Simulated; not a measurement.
# Ba2Tb2Ag2Se6, a composed functional: a self-consistent calculation at fixed positions

Program: an electronic-structure code (development build), plane waves with its own PAW datasets. The cell is a known structure type with other elements put in, then strained and with its atoms displaced. It was generated, and needn't be a real material.

## Input

Lengths are in Å, energies in eV and positions fractional. Keys for the starting density, mixing and convergence are left out.

```yaml
crystal:
  lattice:
    - [4.187671, 0.000377, -0.151728]
    - [2.093167, -7.305401, -0.00107]
    - [0.390107, 0.10843, -10.911002]
  atoms:
    - { symbol: Ba, position: [0.775732, 0.44881, 0.768676] }
    - { symbol: Ba, position: [0.208251, 0.501724, 0.261869] }
    - { symbol: Tb, position: [0.017652, 0.992882, 0.015297] }
    - { symbol: Tb, position: [0.990091, 0.03187, 0.5063] }
    - { symbol: Ag, position: [0.525882, 0.070663, 0.748014] }
    - { symbol: Ag, position: [0.454561, 0.940546, 0.251572] }
    - { symbol: Se, position: [0.057815, 0.882757, 0.757595] }
    - { symbol: Se, position: [0.957543, 0.098872, 0.234772] }
    - { symbol: Se, position: [0.374689, 0.284521, 0.964017] }
    - { symbol: Se, position: [0.597114, 0.736296, 0.479014] }
    - { symbol: Se, position: [0.547251, 0.753703, 0.052138] }
    - { symbol: Se, position: [0.453627, 0.284706, 0.528991] }
kpoints:
  mp_grid: { grid: [5, 3, 2], shift: [0.5, 0.5, 0.0] }
magnetization:
  spin_polarized: false
scf:
  occupations: { method: fermi_dirac }
  lower_state_search: standard
hamiltonian:
  pseudopotentials: { kind: paw }
  xc: { exchange: r2scan, correlation: pbe }
basis:
  ecutwfc: 500
```

## Result

- Free energy: -79918.7788 eV per cell, -6659.8982 eV per atom (its zero depends on the PAW datasets)
- Energy extrapolated to zero smearing: -79918.7660 eV per cell
- Valence electrons: 192
- k-points at the start of the run: 16
- Spin: not polarised

Electrons near each atom are the smooth valence density's integral over a sphere (radii in Å: Ba 1.40, Tb 1.40, Ag 1.40, Se 1.40). The spheres may overlap, only waves up to 11 Å⁻¹ are summed, and the values aren't ionic charges.

| Atom | Electrons |
|---|---|
| Ba 1 | 7.32 |
| Ba 2 | 7.29 |
| Tb 3 | 16.90 |
| Tb 4 | 16.77 |
| Ag 5 | 18.22 |
| Ag 6 | 18.46 |
| Se 7 | 15.29 |
| Se 8 | 15.69 |
| Se 9 | 15.11 |
| Se 10 | 15.03 |
| Se 11 | 15.27 |
| Se 12 | 15.21 |

Long-wave Fourier components of the smooth valence density, as its integral over the cell times exp(-iG·r), in electrons:

| h k l | d, Å | Re | Im |
|---|---|---|---|
| 0 0 1 | 10.888 | 1.30 | -1.70 |
| 0 1 0 | 7.304 | 66.3 | -4.14 |
| 0 1 -1 | 6.123 | -7.40 | 6.03 |
| 0 1 1 | 6.010 | 13.1 | -0.43 |
| 0 0 2 | 5.444 | 7.98 | -6.89 |
| 0 1 -2 | 4.408 | -19.3 | 6.62 |
| 0 1 2 | 4.324 | -12.6 | -9.10 |
| 1 1 0 | 4.019 | 8.70 | -2.98 |
| 1 0 0 | 4.017 | -19.1 | -5.20 |
| 1 0 1 | 3.864 | 0.30 | -11.1 |
| 1 1 1 | 3.851 | -27.7 | -1.62 |
| 1 1 -1 | 3.695 | 25.5 | -3.74 |
| 1 0 -1 | 3.681 | 7.23 | -9.05 |
| 0 2 0 | 3.652 | 11.3 | 6.71 |

This state isn't known to be the ground state.
